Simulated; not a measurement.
# PtSnHf, r2SCAN: a self-consistent calculation at fixed positions

Program: an electronic-structure code (development build), plane waves with its own PAW datasets. The cell is disordered. It was generated, and needn't be a real material.

## Input

Lengths are in Å, energies in eV and positions fractional. Keys for the starting density, mixing and convergence are left out.

```yaml
crystal:
  lattice:
    - [4.015422, -0.108256, -0.041254]
    - [-0.552826, 4.151889, -0.432286]
    - [-0.337596, 0.464169, 4.035561]
  atoms:
    - { symbol: Pt, position: [0.907791, 0.178236, 0.54493] }
    - { symbol: Sn, position: [0.271233, 0.753682, 0.421301] }
    - { symbol: Hf, position: [0.477208, 0.316069, 0.001665] }
kpoints:
  mp_grid: { grid: [5, 4, 5], shift: [0.5, 0.0, 0.0] }
magnetization:
  spin_polarized: false
scf:
  occupations: { method: cold, width: 0.0196 }
  lower_state_search: "off"
hamiltonian:
  pseudopotentials: { kind: paw }
  xc: r2scan
basis:
  ecutwfc: 500
```

## Result

- Free energy: -34309.2355 eV per cell, -11436.4118 eV per atom (its zero depends on the PAW datasets)
- Energy extrapolated to zero smearing: -34309.2354 eV per cell
- Valence electrons: 58
- k-points at the start of the run: 51
- Spin: not polarised

Electrons near each atom are the smooth valence density's integral over a sphere (radii in Å: Pt 1.40, Sn 1.40, Hf 1.40). The spheres may overlap, only waves up to 11 Å⁻¹ are summed, and the values aren't ionic charges.

| Atom | Electrons |
|---|---|
| Pt 1 | 17.17 |
| Sn 2 | 12.48 |
| Hf 3 | 23.83 |

Long-wave Fourier components of the smooth valence density, as the integral over the cell of the density times exp(-iG·r), in electrons:

| h k l | d, Å | Re | Im |
|---|---|---|---|
| 0 1 0 | 4.159 | -2.03 | -20.9 |
| 0 0 1 | 4.057 | -1.59 | -1.22 |
| 1 0 0 | 3.950 | -10.1 | -5.46 |
| 1 -1 0 | 3.116 | -0.45 | -2.87 |
| 1 0 -1 | 2.973 | -19.2 | -4.38 |
| 0 1 1 | 2.914 | -5.06 | -12.1 |
| 0 1 -1 | 2.895 | -17.5 | -14.5 |
| 1 0 1 | 2.706 | -27.9 | 1.94 |
| 1 1 0 | 2.665 | 19.8 | 9.30 |
| 1 -1 -1 | 2.571 | 17.7 | -25.4 |
| 1 -1 1 | 2.382 | 12.3 | -18.1 |
| 1 1 -1 | 2.290 | -8.83 | 19.5 |
| 1 1 1 | 2.169 | -6.67 | 16.2 |
| 0 2 0 | 2.079 | -18.3 | 4.43 |

This state isn't known to be the ground state.
